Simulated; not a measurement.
# NTb, r2SCAN with spin-orbit coupling: a self-consistent calculation at fixed positions

Program: an electronic-structure code (development build), plane waves with its own PAW datasets. The cell is a known structure type with other elements put in, at an estimated volume. It was generated, and needn't be a real material.

## Input

Lengths are in Å, energies in eV and positions fractional. Keys for the starting density, mixing and convergence are left out.

```yaml
crystal:
  lattice:
    - [0.0, 2.475016, 2.475016]
    - [2.475016, 0.0, 2.475016]
    - [2.475016, 2.475016, 0.0]
  atoms:
    - { symbol: "N", position: [0.0, 0.0, 0.0] }
    - { symbol: Tb, position: [0.5, 0.5, 0.5], spin: 6, spin_axis: [0.70711, 0.70711, 0.0] }
kpoints:
  mp_grid: { grid: [6, 6, 6], shift: [0.0, 0.0, 0.0] }
magnetization:
  noncollinear: true
  spin_orbit: true
scf:
  occupations: { method: fermi_dirac, width: 0.0211 }
hamiltonian:
  pseudopotentials: { kind: paw_fr }
  xc: r2scan
basis:
  ecutwfc: 500
```

## Result

- Free energy: -10325.9807 eV per cell, -5162.9903 eV per atom (its zero depends on the PAW datasets)
- Energy extrapolated to zero smearing: -10325.9791 eV per cell
- Valence electrons: 24
- k-points at the start of the run: 46
- Spin: spinor wavefunctions
- Total spin moment of the cell: about (4.3, 4.3, 0.0) μB

Electrons near each atom are the smooth valence density's integral over a sphere (radii in Å: N 1.02, Tb 1.40). The spheres may overlap, only waves up to 11 Å⁻¹ are summed, and the values aren't ionic charges. The spin moments are the program's own, under a smooth weight round each atom that overlaps its neighbours', so an atom can show some of a neighbour's spin and they needn't add up to the total.

| Atom | Electrons | Spin moment (x, y, z), μB |
|---|---|---|
| N 1 | 4.85 | 0.04, 0.04, 0.00 |
| Tb 2 | 16.81 | 4.12, 4.12, 0.00 |

Long-wave Fourier components of the smooth valence density, as its integral over the cell times exp(-iG·r), in electrons:

| h k l | d, Å | Re | Im |
|---|---|---|---|
| 0 0 1 | 2.858 | -7.68 | 0.00 |
| 0 1 0 | 2.858 | -7.68 | 0.00 |
| 1 0 0 | 2.858 | -7.68 | 0.00 |
| 1 1 1 | 2.858 | -7.68 | 0.00 |
| 0 1 1 | 2.475 | 12.6 | 0.00 |
| 1 0 1 | 2.475 | 12.6 | 0.00 |
| 1 1 0 | 2.475 | 12.6 | 0.00 |
| 0 1 -1 | 1.750 | 7.68 | 0.00 |
| 1 0 -1 | 1.750 | 7.68 | 0.00 |
| 1 1 2 | 1.750 | 7.68 | 0.00 |
| 1 2 1 | 1.750 | 7.68 | 0.00 |
| 1 -1 0 | 1.750 | 7.68 | 0.00 |
| 2 1 1 | 1.750 | 7.68 | 0.00 |
| 0 1 2 | 1.492 | -3.61 | 0.00 |

This state isn't known to be the ground state. An open f shell has many self-consistent states, and a run often ends in a higher one.
